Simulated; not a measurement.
# Pr2Pb6, PBE: a self-consistent calculation at fixed positions

Program: an electronic-structure code (development build), plane waves with its own PAW datasets. The cell matches entry 1522503 of the Crystallography Open Database, at 1.036 times its volume per atom.

## Input

Lengths are in Å, energies in eV and positions fractional. Keys for the starting density, mixing and convergence are left out.

```yaml
crystal:
  lattice:
    - [4.91655849, 0.0, 0.0]
    - [0.0, 4.91655849, 0.0]
    - [0.0, 0.0, 9.83311698]
  atoms:
    - { symbol: Pr, position: [0.0, 0.0, 0.0], spin: 2.0 }
    - { symbol: Pr, position: [0.0, 0.0, 0.5], spin: -2.0 }
    - { symbol: Pb, position: [0.0, 0.5, 0.25] }
    - { symbol: Pb, position: [0.0, 0.5, 0.75] }
    - { symbol: Pb, position: [0.5, 0.0, 0.25] }
    - { symbol: Pb, position: [0.5, 0.0, 0.75] }
    - { symbol: Pb, position: [0.5, 0.5, 0.0] }
    - { symbol: Pb, position: [0.5, 0.5, 0.5] }
kpoints:
  mp_grid: { grid: [4, 4, 2], shift: [0.0, 0.0, 0.0] }
magnetization:
  spin_polarized: true
scf:
  occupations: { method: fermi_dirac }
hamiltonian:
  pseudopotentials: { kind: paw }
  xc: pbe
basis:
  ecutwfc: 420
```

## Result

- Free energy: -85310.8941 eV per cell, -10663.8618 eV per atom (its zero depends on the PAW datasets)
- Energy extrapolated to zero smearing: -85310.7129 eV per cell
- Valence electrons: 110
- k-points at the start of the run: 20 (the crystal's symmetry wasn't imposed)
- Spin: collinear
- Total spin moment of the cell: about 0.0 μB

Electrons near each atom are the smooth valence density's integral over a sphere (radii in Å: Pr 1.40, Pb 1.40). The spheres may overlap, only waves up to 11 Å⁻¹ are summed, and the values aren't ionic charges. The spin moments are the program's own, from other spheres that don't overlap.

| Atom | Electrons | Spin moment, μB |
|---|---|---|
| Pr 1 | 10.44 | 2.31 |
| Pr 2 | 10.44 | -2.31 |
| Pb 3 | 12.04 | 0.00 |
| Pb 4 | 12.04 | 0.00 |
| Pb 5 | 12.04 | 0.00 |
| Pb 6 | 12.04 | 0.00 |
| Pb 7 | 12.04 | 0.01 |
| Pb 8 | 12.04 | -0.01 |

Long-wave Fourier components of the smooth valence density, as its integral over the cell times exp(-iG·r), in electrons:

| h k l | d, Å | Re | Im |
|---|---|---|---|
| 0 0 2 | 4.917 | -3.28 | 0.00 |
| 0 1 0 | 4.917 | -3.27 | 0.00 |
| 1 0 0 | 4.917 | -3.27 | 0.00 |
| 0 1 2 | 3.477 | -3.80 | 0.00 |
| 0 1 -2 | 3.477 | -3.80 | 0.00 |
| 1 0 2 | 3.477 | -3.80 | 0.00 |
| 1 0 -2 | 3.477 | -3.80 | 0.00 |
| 1 1 0 | 3.477 | -3.80 | 0.00 |
| 1 -1 0 | 3.477 | -3.80 | 0.00 |
| 1 1 2 | 2.839 | 52.5 | 0.00 |
| 1 1 -2 | 2.839 | 52.5 | 0.00 |
| 1 -1 2 | 2.839 | 52.5 | 0.00 |
| 1 -1 -2 | 2.839 | 52.5 | 0.00 |
| 0 0 4 | 2.458 | 43.3 | 0.00 |

This state isn't known to be the ground state. An open f shell has many self-consistent states, and a run often ends in a higher one.
